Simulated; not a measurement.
# B4Nd2Ru2, PBE +U: a self-consistent calculation at fixed positions

Program: an electronic-structure code (development build), plane waves with its own PAW datasets. The cell is a known structure type with other elements put in, at an estimated volume. It was generated, and needn't be a real material.

## Input

Lengths are in Å, energies in eV and positions fractional. Keys for the starting density, mixing and convergence are left out.

```yaml
crystal:
  lattice:
    - [4.04939231, 0.0, 0.0]
    - [0.0, 3.67104352, 0.0]
    - [-1.58450816, 0.0, 7.31009674]
  atoms:
    - { symbol: B, position: [0.03642, 0.25, 0.09074] }
    - { symbol: B, position: [0.96358, 0.75, 0.90926] }
    - { symbol: B, position: [0.66571, 0.25, 0.49133] }
    - { symbol: B, position: [0.33429, 0.75, 0.50867] }
    - { symbol: Nd, position: [0.41301, 0.25, 0.79904], spin: 3.0 }
    - { symbol: Nd, position: [0.58699, 0.75, 0.20096], spin: 3.0 }
    - { symbol: Ru, position: [0.11787, 0.25, 0.38695], spin: 2.0 }
    - { symbol: Ru, position: [0.88213, 0.75, 0.61305], spin: 2.0 }
kpoints:
  mp_grid: { grid: [5, 5, 3], shift: [0.5, 0.5, 0.0] }
magnetization:
  spin_polarized: true
scf:
  occupations: { method: fermi_dirac }
hamiltonian:
  pseudopotentials: { kind: paw }
  xc: pbe
  hubbard:
    projectors: all-electron-ortho-atomic
    sites:
      - { species: Nd, l: f, u_eff: 6.46 }
      - { species: Ru, l: d, u_eff: 3.01 }
basis:
  ecutwfc: 420
```

## Result

- Free energy: -27036.9430 eV per cell, -3379.6179 eV per atom (its zero depends on the PAW datasets)
- Energy extrapolated to zero smearing: -27036.8706 eV per cell
- Valence electrons: 72
- k-points at the start of the run: 38 (the crystal's symmetry wasn't imposed)
- Spin: collinear
- Total spin moment of the cell: about 6.2 μB

Electrons near each atom are the smooth valence density's integral over a sphere (radii in Å: B 1.15, Nd 1.40, Ru 1.40). The spheres may overlap, only waves up to 11 Å⁻¹ are summed, and the values aren't ionic charges. The spin moments are the program's own, from other spheres that don't overlap.

| Atom | Electrons | Spin moment, μB |
|---|---|---|
| B 1 | 2.61 | -0.01 |
| B 2 | 2.61 | -0.01 |
| B 3 | 3.07 | 0.00 |
| B 4 | 3.07 | 0.00 |
| Nd 5 | 11.63 | 2.96 |
| Nd 6 | 11.63 | 2.96 |
| Ru 7 | 15.77 | -0.01 |
| Ru 8 | 15.77 | -0.01 |

Long-wave Fourier components of the smooth valence density, as its integral over the cell times exp(-iG·r), in electrons:

| h k l | d, Å | Re | Im |
|---|---|---|---|
| 0 0 1 | 7.310 | -15.7 | 0.00 |
| 1 0 0 | 3.958 | 4.46 | 0.00 |
| 1 0 -1 | 3.837 | -10.3 | 0.00 |
| 0 0 2 | 3.655 | -4.98 | 0.00 |
| 0 1 1 | 3.281 | -1.78 | 0.00 |
| 0 1 -1 | 3.281 | 1.78 | 0.00 |
| 1 0 1 | 3.207 | -13.4 | 0.00 |
| 1 0 -2 | 3.023 | -5.08 | 0.00 |
| 1 1 0 | 2.691 | -16.1 | 0.00 |
| 1 -1 0 | 2.691 | 16.1 | 0.00 |
| 1 1 -1 | 2.653 | 22.9 | 0.00 |
| 1 -1 -1 | 2.653 | -22.9 | 0.00 |
| 0 1 2 | 2.590 | 20.9 | 0.00 |
| 0 1 -2 | 2.590 | -20.9 | 0.00 |

This state isn't known to be the ground state. An open f shell has many self-consistent states, and a run often ends in a higher one.
